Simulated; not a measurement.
# OCH2, r2SCAN: a self-consistent calculation at fixed positions

Program: an electronic-structure code (development build), plane waves with its own PAW datasets. The system is an isolated atom, molecule or cluster in a periodic box.

## Input

Lengths are in Å, energies in eV and positions fractional. Keys for the starting density, mixing and convergence are left out.

```yaml
crystal:
  lattice:
    - [10.970229, 0.0, 0.0]
    - [0.0, 11.51961, 0.0]
    - [0.0, 0.0, 11.472618]
  atoms:
    - { symbol: O, position: [0.551658785, 0.426959411, 0.441174751] }
    - { symbol: C, position: [0.480810518, 0.500076788, 0.485373957] }
    - { symbol: H, position: [0.452655767, 0.573040589, 0.428708248] }
    - { symbol: H, position: [0.448341215, 0.496066086, 0.571291752] }
kpoints:
  mp_grid: { grid: [1, 1, 1], shift: [0.0, 0.0, 0.0] }
magnetization:
  spin_polarized: false
scf:
  occupations: { method: fixed }
  lower_state_search: "off"
hamiltonian:
  pseudopotentials: { kind: paw }
  xc: r2scan
basis:
  ecutwfc: 500
```

## Result

- Free energy: -850.4901 eV per cell, -212.6225 eV per atom (its zero depends on the PAW datasets)
- Valence electrons: 12
- k-points at the start of the run: 1
- Spin: not polarised

Electrons near each atom are the smooth valence density's integral over a sphere (radii in Å: O 0.95, C 1.06, H 0.66). The spheres may overlap, only waves up to 11 Å⁻¹ are summed, and the values aren't ionic charges.

| Atom | Electrons |
|---|---|
| O 1 | 5.85 |
| C 2 | 4.89 |
| H 3 | 0.87 |
| H 4 | 0.94 |

Long-wave Fourier components of the smooth valence density, as its integral over the cell times exp(-iG·r), in electrons:

| h k l | d, Å | Re | Im |
|---|---|---|---|
| 0 1 0 | 11.520 | -10.9 | -2.36 |
| 0 0 1 | 11.473 | -11.0 | -2.58 |
| 1 0 0 | 10.970 | -11.2 | 0.98 |
| 0 1 1 | 8.129 | 9.24 | 4.39 |
| 0 1 -1 | 8.129 | 10.8 | -0.09 |
| 1 1 0 | 7.944 | 11.1 | 1.38 |
| 1 -1 0 | 7.944 | 9.17 | -2.96 |
| 1 0 1 | 7.929 | 10.9 | 1.50 |
| 1 0 -1 | 7.929 | 9.60 | -3.26 |
| 1 1 1 | 6.531 | -10.1 | -3.70 |
| 1 1 -1 | 6.531 | -10.4 | 1.15 |
| 1 -1 1 | 6.531 | -9.78 | 0.95 |
| 1 -1 -1 | 6.531 | -7.15 | 4.41 |
| 0 2 0 | 5.760 | 8.05 | 3.90 |

This state isn't known to be the ground state.
